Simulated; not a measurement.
# Sn4F10O2, PBEsol: a self-consistent calculation at fixed positions

Program: an electronic-structure code (development build), plane waves with its own PAW datasets. The cell is a known structure type with other elements put in, at an estimated volume, with no exact symmetry. It was generated, and needn't be a real material.

## Input

Lengths are in Å, energies in eV and positions fractional. Keys for the starting density, mixing and convergence are left out.

```yaml
crystal:
  lattice:
    - [4.60908309, 3.65691411, 0.01891699]
    - [4.4093996, -3.38157174, 0.04579032]
    - [-0.99586828, -3.51480609, -7.37473498]
  atoms:
    - { symbol: Sn, position: [0.705132, 0.040483, 0.696057] }
    - { symbol: Sn, position: [0.321913, 0.943252, 0.338292] }
    - { symbol: Sn, position: [0.994258, 0.479705, 0.525625] }
    - { symbol: Sn, position: [0.531106, 0.480011, 0.002182] }
    - { symbol: F, position: [0.776927, 0.308408, 0.495877] }
    - { symbol: F, position: [0.206463, 0.700398, 0.47892] }
    - { symbol: F, position: [0.137336, 0.38863, 0.74879] }
    - { symbol: F, position: [0.836644, 0.590914, 0.249309] }
    - { symbol: F, position: [0.088931, 0.861982, 0.802765] }
    - { symbol: F, position: [0.34462, 0.690583, 0.194229] }
    - { symbol: F, position: [0.947155, 0.109493, 0.221641] }
    - { symbol: F, position: [0.707119, 0.296046, 0.811607] }
    - { symbol: F, position: [0.631835, 0.820991, 0.848562] }
    - { symbol: F, position: [0.33993, 0.198028, 0.16528] }
    - { symbol: O, position: [0.701825, 0.789055, 0.493265] }
    - { symbol: O, position: [0.328435, 0.168699, 0.519647] }
kpoints:
  mp_grid: { grid: [4, 4, 3], shift: [0.5, 0.5, 0.5] }
magnetization:
  spin_polarized: false
scf:
  occupations: { method: fermi_dirac, width: 0.0114 }
  lower_state_search: "off"
hamiltonian:
  pseudopotentials: { kind: paw }
  xc: pbesol
basis:
  ecutwfc: 420
```

## Result

- Free energy: -32924.7852 eV per cell, -2057.7991 eV per atom (its zero depends on the PAW datasets)
- Energy extrapolated to zero smearing: -32924.7852 eV per cell
- Valence electrons: 138
- k-points at the start of the run: 24
- Spin: not polarised

Electrons near each atom are the smooth valence density's integral over a sphere (radii in Å: Sn 1.40, F 0.96, O 0.95). The spheres may overlap, only waves up to 11 Å⁻¹ are summed, and the values aren't ionic charges.

| Atom | Electrons |
|---|---|
| Sn 1 | 13.02 |
| Sn 2 | 12.97 |
| Sn 3 | 14.05 |
| Sn 4 | 11.79 |
| F 5 | 6.86 |
| F 6 | 6.76 |
| F 7 | 6.93 |
| F 8 | 6.69 |
| F 9 | 6.68 |
| F 10 | 6.70 |
| F 11 | 6.71 |
| F 12 | 6.78 |
| F 13 | 6.77 |
| F 14 | 6.74 |
| O 15 | 5.71 |
| O 16 | 5.68 |

Long-wave Fourier components of the smooth valence density, as its integral over the cell times exp(-iG·r), in electrons:

| h k l | d, Å | Re | Im |
|---|---|---|---|
| 0 0 1 | 7.381 | -19.7 | 1.45 |
| 1 0 -1 | 5.448 | 1.89 | -1.25 |
| 0 1 0 | 5.188 | -1.64 | -1.26 |
| 1 0 0 | 5.182 | -3.08 | 3.13 |
| 0 1 1 | 4.918 | 2.39 | 0.02 |
| 1 1 0 | 4.467 | -0.91 | -6.37 |
| 1 1 -1 | 4.058 | 43.6 | 4.93 |
| 1 0 -2 | 3.867 | -7.46 | 3.23 |
| 0 1 -1 | 3.789 | -11.2 | -1.52 |
| 0 0 2 | 3.691 | -7.73 | 2.48 |
| 1 1 1 | 3.622 | -2.06 | -0.32 |
| 1 0 1 | 3.592 | -35.1 | 5.25 |
| 1 -1 -1 | 3.514 | 42.2 | 4.38 |
| 0 1 2 | 3.486 | -38.4 | 5.84 |

This state isn't known to be the ground state.
